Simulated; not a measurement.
# OH2, r2SCAN: a self-consistent calculation at fixed positions

Program: an electronic-structure code (development build), plane waves with its own PAW datasets. The system is an isolated atom, molecule or cluster in a periodic box.

## Input

Lengths are in Å, energies in eV and positions fractional. Keys for the starting density, mixing and convergence are left out.

```yaml
crystal:
  lattice:
    - [11.725987, 0.0, 0.0]
    - [0.0, 11.003744, 0.0]
    - [0.0, 0.0, 10.942672]
  atoms:
    - { symbol: O, position: [0.496640862, 0.533228763, 0.510848661] }
    - { symbol: H, position: [0.561978771, 0.500099613, 0.469376305] }
    - { symbol: H, position: [0.438021229, 0.466771237, 0.530623695] }
kpoints:
  mp_grid: { grid: [1, 1, 1], shift: [0.0, 0.0, 0.0] }
magnetization:
  spin_polarized: false
scf:
  occupations: { method: fermi_dirac }
  lower_state_search: "off"
hamiltonian:
  pseudopotentials: { kind: paw }
  xc: r2scan
basis:
  ecutwfc: 500
```

## Result

- Free energy: -600.2277 eV per cell, -200.0759 eV per atom (its zero depends on the PAW datasets)
- Energy extrapolated to zero smearing: -600.2277 eV per cell
- Valence electrons: 8
- k-points at the start of the run: 1
- Spin: not polarised

Electrons near each atom are the smooth valence density's integral over a sphere (radii in Å: O 0.95, H 0.66). The spheres may overlap, only waves up to 11 Å⁻¹ are summed, and the values aren't ionic charges.

| Atom | Electrons |
|---|---|
| O 1 | 5.93 |
| H 2 | 1.06 |
| H 3 | 0.90 |

Long-wave Fourier components of the smooth valence density, as its integral over the cell times exp(-iG·r), in electrons:

| h k l | d, Å | Re | Im |
|---|---|---|---|
| 1 0 0 | 11.726 | -7.71 | -0.14 |
| 0 1 0 | 11.004 | -7.61 | 1.20 |
| 0 0 1 | 10.943 | -7.71 | 0.44 |
| 1 1 0 | 8.024 | 7.33 | -1.05 |
| 1 -1 0 | 8.024 | 7.34 | 1.30 |
| 1 0 1 | 8.000 | 7.50 | -0.29 |
| 1 0 -1 | 8.000 | 7.37 | 0.56 |
| 0 1 1 | 7.759 | 7.27 | -1.58 |
| 0 1 -1 | 7.759 | 7.40 | -0.75 |
| 1 1 1 | 6.471 | -7.07 | 1.41 |
| 1 1 -1 | 6.471 | -7.07 | 0.62 |
| 1 -1 1 | 6.471 | -7.21 | -0.85 |
| 1 -1 -1 | 6.471 | -6.96 | -1.68 |
| 2 0 0 | 5.863 | 6.92 | 0.26 |

This state isn't known to be the ground state.
